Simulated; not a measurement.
# Mn2ScCa5N6O, PBE +U: a self-consistent calculation at fixed positions

Program: an electronic-structure code (development build), plane waves with its own PAW datasets. The cell is a crystal's, with a point defect. It was generated, and needn't be a real material.

## Input

Lengths are in Å, energies in eV and positions fractional. Keys for the starting density, mixing and convergence are left out.

```yaml
crystal:
  lattice:
    - [4.4071, 2.563579, 2.983634]
    - [-4.609474, 2.712066, 3.152871]
    - [0.027406, -5.330441, 3.114161]
  atoms:
    - { symbol: Mn, position: [0.376346, 0.372728, 0.387884], spin: 4.5 }
    - { symbol: Mn, position: [0.653285, 0.617786, 0.621406], spin: -4.5 }
    - { symbol: Sc, position: [0.227484, 0.353949, 0.885419] }
    - { symbol: Ca, position: [0.904657, 0.188877, 0.36023] }
    - { symbol: Ca, position: [0.350124, 0.887515, 0.198286] }
    - { symbol: Ca, position: [0.79656, 0.648978, 0.123506] }
    - { symbol: Ca, position: [0.108147, 0.774593, 0.624213] }
    - { symbol: Ca, position: [0.652759, 0.088681, 0.774746] }
    - { symbol: "N", position: [0.513453, 0.265495, 0.144576] }
    - { symbol: "N", position: [0.175174, 0.546668, 0.277529] }
    - { symbol: "N", position: [0.295969, 0.139675, 0.525262] }
    - { symbol: "N", position: [0.431548, 0.723584, 0.850875] }
    - { symbol: "N", position: [0.841065, 0.444515, 0.739351] }
    - { symbol: "N", position: [0.70497, 0.853074, 0.456548] }
    - { symbol: O, position: [0.02478, 0.007006, 0.986385] }
kpoints:
  mp_grid: { grid: [3, 3, 3], shift: [0.5, 0.0, 0.5] }
magnetization:
  spin_polarized: true
scf:
  occupations: { method: fermi_dirac, width: 0.0778 }
  lower_state_search: "off"
hamiltonian:
  pseudopotentials: { kind: paw }
  xc: pbe
  hubbard:
    projectors: all-electron-ortho-atomic
    sites: [{ species: Mn, l: d, u_eff: 2.12 }]
basis:
  ecutwfc: 420
```

## Result

- Free energy: -21898.4845 eV per cell, -1459.8990 eV per atom (its zero depends on the PAW datasets)
- Energy extrapolated to zero smearing: -21898.4505 eV per cell
- Valence electrons: 127
- k-points at the start of the run: 14
- Spin: collinear
- Total spin moment of the cell: about -0.9 μB

Electrons near each atom are the smooth valence density's integral over a sphere (radii in Å: Mn 1.40, Sc 1.40, Ca 1.40, N 1.02, O 0.95). The spheres may overlap, only waves up to 11 Å⁻¹ are summed, and the values aren't ionic charges. The spin moments are the program's own, from other spheres that don't overlap.

| Atom | Electrons | Spin moment, μB |
|---|---|---|
| Mn 1 | 15.59 | 2.00 |
| Mn 2 | 15.24 | -2.55 |
| Sc 3 | 9.33 | -0.01 |
| Ca 4 | 8.54 | 0.00 |
| Ca 5 | 8.67 | 0.00 |
| Ca 6 | 8.53 | -0.01 |
| Ca 7 | 8.64 | -0.01 |
| Ca 8 | 8.61 | -0.01 |
| N 9 | 4.75 | -0.06 |
| N 10 | 4.82 | -0.05 |
| N 11 | 4.83 | -0.06 |
| N 12 | 4.70 | 0.10 |
| N 13 | 4.83 | 0.07 |
| N 14 | 4.83 | 0.02 |
| O 15 | 5.54 | 0.00 |

Long-wave Fourier components of the smooth valence density, as its integral over the cell times exp(-iG·r), in electrons:

| h k l | d, Å | Re | Im |
|---|---|---|---|
| 0 1 0 | 6.112 | -10.5 | 0.04 |
| 0 0 1 | 6.072 | -13.3 | 0.75 |
| 1 0 0 | 5.822 | -11.1 | -2.63 |
| 0 1 -1 | 4.642 | 14.9 | 1.11 |
| 1 0 -1 | 4.510 | 17.9 | -4.01 |
| 1 -1 0 | 4.504 | 18.2 | -1.42 |
| 0 1 1 | 4.037 | -0.75 | -1.71 |
| 1 1 0 | 3.976 | -4.89 | 1.77 |
| 1 0 1 | 3.950 | -4.64 | -2.55 |
| 1 1 -1 | 3.641 | -7.62 | -1.70 |
| 1 -1 1 | 3.618 | -9.36 | -0.35 |
| 1 -1 -1 | 3.617 | -9.13 | 2.62 |
| 1 1 1 | 3.082 | 6.46 | -2.36 |
| 0 2 0 | 3.056 | -6.99 | -1.66 |

This state isn't known to be the ground state.
